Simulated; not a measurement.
# Se8P2Al6, r2SCAN: a self-consistent calculation at fixed positions

Program: an electronic-structure code (development build), plane waves with its own PAW datasets. The cell is a known structure type with other elements put in, then strained and with its atoms displaced. It was generated, and needn't be a real material.

## Input

Lengths are in Å, energies in eV and positions fractional. Keys for the starting density, mixing and convergence are left out.

```yaml
crystal:
  lattice:
    - [7.667292, 0.009115, -0.224815]
    - [0.007894, 6.895752, -0.119026]
    - [-0.186551, -0.114037, 6.461891]
  atoms:
    - { symbol: Se, position: [0.498978, 0.68314, 0.651406] }
    - { symbol: Se, position: [0.003437, 0.313336, 0.149092] }
    - { symbol: P, position: [0.504931, 0.669434, 0.994756] }
    - { symbol: P, position: [0.995407, 0.31671, 0.499428] }
    - { symbol: Se, position: [0.495178, 0.365508, 0.125835] }
    - { symbol: Se, position: [0.004149, 0.632041, 0.625262] }
    - { symbol: Al, position: [0.255995, 0.175759, 0.980086] }
    - { symbol: Al, position: [0.25398, 0.820154, 0.486706] }
    - { symbol: Al, position: [0.755305, 0.182314, 0.987995] }
    - { symbol: Al, position: [0.759582, 0.811546, 0.493738] }
    - { symbol: Se, position: [0.241897, 0.163085, 0.605511] }
    - { symbol: Se, position: [0.263752, 0.839271, 0.118445] }
    - { symbol: Se, position: [0.758931, 0.156842, 0.610731] }
    - { symbol: Se, position: [0.73661, 0.81974, 0.11441] }
    - { symbol: Al, position: [0.497444, 0.353679, 0.50787] }
    - { symbol: Al, position: [0.999659, 0.652185, 0.013195] }
kpoints:
  mp_grid: { grid: [3, 3, 3], shift: [0.5, 0.0, 0.5] }
magnetization:
  spin_polarized: false
scf:
  occupations: { method: gaussian, width: 0.0354 }
  lower_state_search: "off"
hamiltonian:
  pseudopotentials: { kind: paw }
  xc: r2scan
basis:
  ecutwfc: 500
```

## Result

- Free energy: -48581.0214 eV per cell, -3036.3138 eV per atom (its zero depends on the PAW datasets)
- Energy extrapolated to zero smearing: -48581.0184 eV per cell
- Valence electrons: 156
- k-points at the start of the run: 14
- Spin: not polarised

Electrons near each atom are the smooth valence density's integral over a sphere (radii in Å: Se 1.40, P 1.39, Al 1.40). The spheres may overlap, only waves up to 11 Å⁻¹ are summed, and the values aren't ionic charges.

| Atom | Electrons |
|---|---|
| Se 1 | 15.41 |
| Se 2 | 15.37 |
| P 3 | 5.09 |
| P 4 | 4.96 |
| Se 5 | 15.30 |
| Se 6 | 15.29 |
| Al 7 | 2.20 |
| Al 8 | 2.25 |
| Al 9 | 2.16 |
| Al 10 | 2.19 |
| Se 11 | 15.33 |
| Se 12 | 15.28 |
| Se 13 | 15.28 |
| Se 14 | 15.35 |
| Al 15 | 2.15 |
| Al 16 | 2.12 |

Long-wave Fourier components of the smooth valence density, as its integral over the cell times exp(-iG·r), in electrons:

| h k l | d, Å | Re | Im |
|---|---|---|---|
| 1 0 0 | 7.658 | -0.87 | -1.05 |
| 0 1 0 | 6.893 | -4.11 | 0.60 |
| 0 0 1 | 6.451 | -0.88 | -0.87 |
| 1 1 0 | 5.125 | -1.22 | -12.2 |
| 1 -1 0 | 5.121 | 1.45 | 11.0 |
| 1 0 -1 | 5.081 | -9.04 | 1.00 |
| 1 0 1 | 4.798 | -10.6 | -0.22 |
| 0 1 -1 | 4.794 | 2.12 | 9.44 |
| 0 1 1 | 4.630 | -5.24 | 9.62 |
| 1 1 -1 | 4.146 | 6.62 | 0.11 |
| 1 -1 -1 | 4.036 | 7.90 | 3.08 |
| 1 -1 1 | 3.986 | 5.72 | -4.03 |
| 1 1 1 | 3.892 | 3.16 | -3.28 |
| 2 0 0 | 3.829 | 3.90 | 0.24 |

This state isn't known to be the ground state.
